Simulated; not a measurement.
# Pb2Ti2O6, r2SCAN +U: a self-consistent calculation at fixed positions

Program: an electronic-structure code (development build), plane waves with its own PAW datasets. The cell matches entry 2107522 of the Crystallography Open Database, at 0.967 times its volume per atom.

## Input

Lengths are in Å, energies in eV and positions fractional. Keys for the starting density, mixing and convergence are left out.

```yaml
crystal:
  lattice:
    - [3.86134338, 0.0, 0.0]
    - [0.0, 7.72268676, 0.0]
    - [0.0, 0.0, 4.09514242]
  atoms:
    - { symbol: Pb, position: [0.0, 0.0, 0.0] }
    - { symbol: Pb, position: [0.0, 0.5, 0.0] }
    - { symbol: Ti, position: [0.5, 0.25, 0.5368] }
    - { symbol: Ti, position: [0.5, 0.75, 0.5368] }
    - { symbol: O, position: [0.5, 0.25, 0.11] }
    - { symbol: O, position: [0.5, 0.75, 0.11] }
    - { symbol: O, position: [0.5, 0.0, 0.609] }
    - { symbol: O, position: [0.5, 0.5, 0.609] }
    - { symbol: O, position: [0.0, 0.25, 0.609] }
    - { symbol: O, position: [0.0, 0.75, 0.609] }
kpoints:
  mp_grid: { grid: [5, 3, 5], shift: [0.0, 0.5, 0.0] }
magnetization:
  spin_polarized: true
scf:
  occupations: { method: fermi_dirac, width: 0.0233 }
hamiltonian:
  pseudopotentials: { kind: paw }
  xc: r2scan
  hubbard:
    projectors: all-electron-ortho-atomic
    sites: [{ species: Ti, l: d, u: 2.38, j: 0.57 }]
basis:
  ecutwfc: 500
```

## Result

- Free energy: -32268.5631 eV per cell, -3226.8563 eV per atom (its zero depends on the PAW datasets)
- Energy extrapolated to zero smearing: -32268.5631 eV per cell
- Valence electrons: 88
- k-points at the start of the run: 18
- Spin: collinear, with every site's spin moment under 0.01 μB

Electrons near each atom are the smooth valence density's integral over a sphere (radii in Å: Pb 1.40, Ti 1.40, O 0.95). The spheres may overlap, only waves up to 11 Å⁻¹ are summed, and the values aren't ionic charges.

| Atom | Electrons |
|---|---|
| Pb 1 | 11.85 |
| Pb 2 | 11.85 |
| Ti 3 | 12.17 |
| Ti 4 | 12.17 |
| O 5 | 5.77 |
| O 6 | 5.77 |
| O 7 | 5.78 |
| O 8 | 5.78 |
| O 9 | 5.78 |
| O 10 | 5.78 |

Long-wave Fourier components of the smooth valence density, as its integral over the cell times exp(-iG·r), in electrons:

| h k l | d, Å | Re | Im |
|---|---|---|---|
| 0 0 1 | 4.095 | -5.93 | 10.4 |
| 0 2 0 | 3.861 | -8.61 | 0.00 |
| 1 0 0 | 3.861 | -8.61 | 0.00 |
| 0 2 1 | 2.809 | 20.4 | 2.40 |
| 0 2 -1 | 2.809 | 20.4 | -2.40 |
| 1 0 1 | 2.809 | 20.4 | 2.40 |
| 1 0 -1 | 2.809 | 20.4 | -2.40 |
| 1 2 0 | 2.730 | 18.1 | 0.00 |
| 1 -2 0 | 2.730 | 18.1 | 0.00 |
| 1 2 1 | 2.272 | 16.5 | -11.3 |
| 1 2 -1 | 2.272 | 16.5 | 11.3 |
| 1 -2 1 | 2.272 | 16.5 | -11.3 |
| 1 -2 -1 | 2.272 | 16.5 | 11.3 |
| 0 0 2 | 2.048 | 21.4 | -23.1 |

This state isn't known to be the ground state.
